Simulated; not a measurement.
# NGeCa3, PBE: a self-consistent calculation at fixed positions

Program: an electronic-structure code (development build), plane waves with its own PAW datasets. The cell matches entry 1527231 of the Crystallography Open Database, at 0.993 times its volume per atom.

## Input

Lengths are in Å, energies in eV and positions fractional. Keys for the starting density, mixing and convergence are left out.

```yaml
crystal:
  lattice:
    - [4.745386, 0.0, 0.0]
    - [0.0, 4.745386, 0.0]
    - [0.0, 0.0, 4.745386]
  atoms:
    - { symbol: "N", position: [0.5, 0.5, 0.5] }
    - { symbol: Ge, position: [0.0, 0.0, 0.0] }
    - { symbol: Ca, position: [0.0, 0.5, 0.5] }
    - { symbol: Ca, position: [0.5, 0.0, 0.5] }
    - { symbol: Ca, position: [0.5, 0.5, 0.0] }
kpoints:
  mp_grid: { grid: [4, 4, 4], shift: [0.0, 0.0, 0.0] }
magnetization:
  spin_polarized: false
scf:
  occupations: { method: fermi_dirac }
  lower_state_search: "off"
hamiltonian:
  pseudopotentials: { kind: paw }
  xc: pbe
basis:
  ecutwfc: 420
```

## Result

- Free energy: -10133.2938 eV per cell, -2026.6588 eV per atom (its zero depends on the PAW datasets)
- Energy extrapolated to zero smearing: -10133.2497 eV per cell
- Valence electrons: 49
- k-points at the start of the run: 10
- Spin: not polarised

Electrons near each atom are the smooth valence density's integral over a sphere (radii in Å: N 1.02, Ge 1.40, Ca 1.40). The spheres may overlap, only waves up to 11 Å⁻¹ are summed, and the values aren't ionic charges.

| Atom | Electrons |
|---|---|
| N 1 | 4.82 |
| Ge 2 | 12.83 |
| Ca 3 | 8.59 |
| Ca 4 | 8.59 |
| Ca 5 | 8.59 |

Long-wave Fourier components of the smooth valence density, as its integral over the cell times exp(-iG·r), in electrons:

| h k l | d, Å | Re | Im |
|---|---|---|---|
| 0 0 1 | 4.745 | -0.21 | 0.00 |
| 0 1 0 | 4.745 | -0.21 | 0.00 |
| 1 0 0 | 4.745 | -0.21 | 0.00 |
| 0 1 1 | 3.356 | 8.09 | 0.00 |
| 0 1 -1 | 3.356 | 8.09 | 0.00 |
| 1 0 1 | 3.356 | 8.09 | 0.00 |
| 1 0 -1 | 3.356 | 8.09 | 0.00 |
| 1 1 0 | 3.356 | 8.09 | 0.00 |
| 1 -1 0 | 3.356 | 8.09 | 0.00 |
| 1 1 1 | 2.740 | 21.5 | 0.00 |
| 1 1 -1 | 2.740 | 21.5 | 0.00 |
| 1 -1 1 | 2.740 | 21.5 | 0.00 |
| 1 -1 -1 | 2.740 | 21.5 | 0.00 |
| 0 0 2 | 2.373 | 24.5 | 0.00 |

This state isn't known to be the ground state.
